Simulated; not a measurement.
# Au7Sn2Rb4, r2SCAN: a self-consistent calculation at fixed positions

Program: an electronic-structure code (development build), plane waves with its own PAW datasets. The cell is a known structure type with other elements put in, at an estimated volume, with no exact symmetry. It was generated, and needn't be a real material.

## Input

Lengths are in Å, energies in eV and positions fractional. Keys for the starting density, mixing and convergence are left out.

```yaml
crystal:
  lattice:
    - [6.7549342, -0.00276973, -0.08203611]
    - [-3.37986526, 5.78722023, 0.08541837]
    - [-3.4950669, 2.002989, 9.55538129]
  atoms:
    - { symbol: Au, position: [0.766596, 0.184257, 0.764729] }
    - { symbol: Au, position: [0.790203, 0.821879, 0.740318] }
    - { symbol: Au, position: [0.227659, 0.260078, 0.775903] }
    - { symbol: Au, position: [0.188477, 0.749101, 0.246416] }
    - { symbol: Au, position: [0.821738, 0.817714, 0.202855] }
    - { symbol: Au, position: [0.209458, 0.200628, 0.246691] }
    - { symbol: Au, position: [0.989543, 0.98993, 0.992762] }
    - { symbol: Sn, position: [0.462069, 0.573093, 0.334177] }
    - { symbol: Sn, position: [0.551606, 0.442427, 0.629552] }
    - { symbol: Rb, position: [0.202035, 0.861232, 0.53925] }
    - { symbol: Rb, position: [0.858746, 0.196937, 0.429597] }
    - { symbol: Rb, position: [0.277184, 0.623845, 0.951158] }
    - { symbol: Rb, position: [0.661873, 0.325842, 0.06441] }
kpoints:
  mp_grid: { grid: [3, 3, 2], shift: [0.0, 0.0, 0.0] }
magnetization:
  spin_polarized: false
scf:
  occupations: { method: fermi_dirac }
  lower_state_search: "off"
hamiltonian:
  pseudopotentials: { kind: paw }
  xc: r2scan
basis:
  ecutwfc: 500
```

## Result

- Free energy: -117337.3855 eV per cell, -9025.9527 eV per atom (its zero depends on the PAW datasets)
- Energy extrapolated to zero smearing: -117337.3397 eV per cell
- Valence electrons: 197
- k-points at the start of the run: 10
- Spin: not polarised

Electrons near each atom are the smooth valence density's integral over a sphere (radii in Å: Au 1.40, Sn 1.40, Rb 1.40). The spheres may overlap, only waves up to 11 Å⁻¹ are summed, and the values aren't ionic charges.

| Atom | Electrons |
|---|---|
| Au 1 | 17.99 |
| Au 2 | 17.91 |
| Au 3 | 17.89 |
| Au 4 | 18.03 |
| Au 5 | 18.10 |
| Au 6 | 18.01 |
| Au 7 | 18.01 |
| Sn 8 | 12.57 |
| Sn 9 | 12.42 |
| Rb 10 | 7.48 |
| Rb 11 | 7.47 |
| Rb 12 | 7.47 |
| Rb 13 | 7.46 |

Long-wave Fourier components of the smooth valence density, as its integral over the cell times exp(-iG·r), in electrons:

| h k l | d, Å | Re | Im |
|---|---|---|---|
| 0 0 1 | 9.497 | 11.9 | -2.72 |
| 1 -1 -1 | 5.748 | 20.9 | 1.13 |
| 1 0 0 | 5.698 | 21.1 | -0.48 |
| 0 1 0 | 5.653 | 18.0 | -1.33 |
| 1 0 -1 | 5.422 | 51.6 | 8.74 |
| 0 1 1 | 5.389 | 48.1 | 3.46 |
| 1 -1 0 | 5.345 | 54.6 | 7.14 |
| 0 0 2 | 4.748 | -61.2 | -3.11 |
| 1 -1 -2 | 4.578 | -0.58 | -1.85 |
| 1 0 1 | 4.483 | -7.47 | -4.63 |
| 0 1 -1 | 4.457 | -12.4 | -2.36 |
| 1 0 -2 | 4.103 | -16.5 | -1.63 |
| 0 1 2 | 4.091 | 7.20 | -0.08 |
| 1 -1 1 | 4.019 | 0.41 | 3.22 |

This state isn't known to be the ground state.
